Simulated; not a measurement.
# IAs4N6K, LDA +U: a self-consistent calculation at fixed positions

Program: an electronic-structure code (development build), plane waves with its own PAW datasets. The cell is a known structure type with other elements put in, at an estimated volume. It was generated, and needn't be a real material.

## Input

Lengths are in Å, energies in eV and positions fractional. Keys for the starting density, mixing and convergence are left out.

```yaml
crystal:
  lattice:
    - [2.62303, 4.543221, 0.0]
    - [-2.62303, 4.543221, 0.0]
    - [0.0, 0.0, 9.108336]
  atoms:
    - { symbol: I, position: [0.0, 0.0, 0.0] }
    - { symbol: As, position: [0.3333, 0.3334, 0.21503] }
    - { symbol: As, position: [0.6666, 0.6667, 0.21503] }
    - { symbol: As, position: [0.3333, 0.3334, 0.78497] }
    - { symbol: As, position: [0.6667, 0.6667, 0.78497] }
    - { symbol: "N", position: [0.5, 0.5, 0.3209] }
    - { symbol: "N", position: [0.5, 0.0, 0.3209] }
    - { symbol: "N", position: [0.0, 0.5, 0.3209] }
    - { symbol: "N", position: [0.0, 0.5, 0.6791] }
    - { symbol: "N", position: [0.5, 0.0, 0.6791] }
    - { symbol: "N", position: [0.5, 0.5, 0.6791] }
    - { symbol: K, position: [0.0, 0.0, 0.5] }
kpoints:
  mp_grid: { grid: [4, 4, 2], shift: [0.0, 0.0, 0.5] }
magnetization:
  spin_polarized: false
scf:
  occupations: { method: fermi_dirac }
  lower_state_search: "off"
hamiltonian:
  pseudopotentials: { kind: paw }
  xc: lda
  hubbard:
    projectors: all-electron-ortho-atomic
    sites: [{ species: I, l: p, u_eff: 6.15 }]
basis:
  ecutwfc: 420
```

## Result

- Free energy: -30179.6246 eV per cell, -2514.9687 eV per atom (its zero depends on the PAW datasets)
- Energy extrapolated to zero smearing: -30179.5036 eV per cell
- Valence electrons: 116
- k-points at the start of the run: 10
- Spin: not polarised

Electrons near each atom are the smooth valence density's integral over a sphere (radii in Å: I 1.40, As 1.40, N 1.02, K 1.40). The spheres may overlap, only waves up to 11 Å⁻¹ are summed, and the values aren't ionic charges.

| Atom | Electrons |
|---|---|
| I 1 | 15.20 |
| As 2 | 15.21 |
| As 3 | 15.21 |
| As 4 | 15.21 |
| As 5 | 15.21 |
| N 6 | 4.89 |
| N 7 | 4.89 |
| N 8 | 4.89 |
| N 9 | 4.89 |
| N 10 | 4.89 |
| N 11 | 4.89 |
| K 12 | 7.81 |

Eigenvalues of the Hubbard occupation matrices (for one spin):

- I 1 5p: 0.92 0.92 0.95

Long-wave Fourier components of the smooth valence density, as its integral over the cell times exp(-iG·r), in electrons:

| h k l | d, Å | Re | Im |
|---|---|---|---|
| 0 0 1 | 9.108 | 7.53 | 0.00 |
| 0 0 2 | 4.554 | -39.7 | 0.00 |
| 0 1 0 | 4.543 | -12.7 | 0.01 |
| 1 0 0 | 4.543 | -12.7 | 0.00 |
| 1 1 0 | 4.543 | -12.7 | 0.00 |
| 0 1 1 | 4.066 | 4.74 | 0.00 |
| 0 1 -1 | 4.066 | 4.74 | 0.00 |
| 1 0 1 | 4.066 | 4.73 | 0.01 |
| 1 0 -1 | 4.066 | 4.74 | -0.01 |
| 1 1 1 | 4.066 | 4.73 | -0.01 |
| 1 1 -1 | 4.066 | 4.74 | 0.01 |
| 0 1 2 | 3.216 | 39.2 | -0.01 |
| 0 1 -2 | 3.216 | 39.2 | -0.01 |
| 1 0 2 | 3.216 | 39.2 | 0.01 |

This state isn't known to be the ground state.
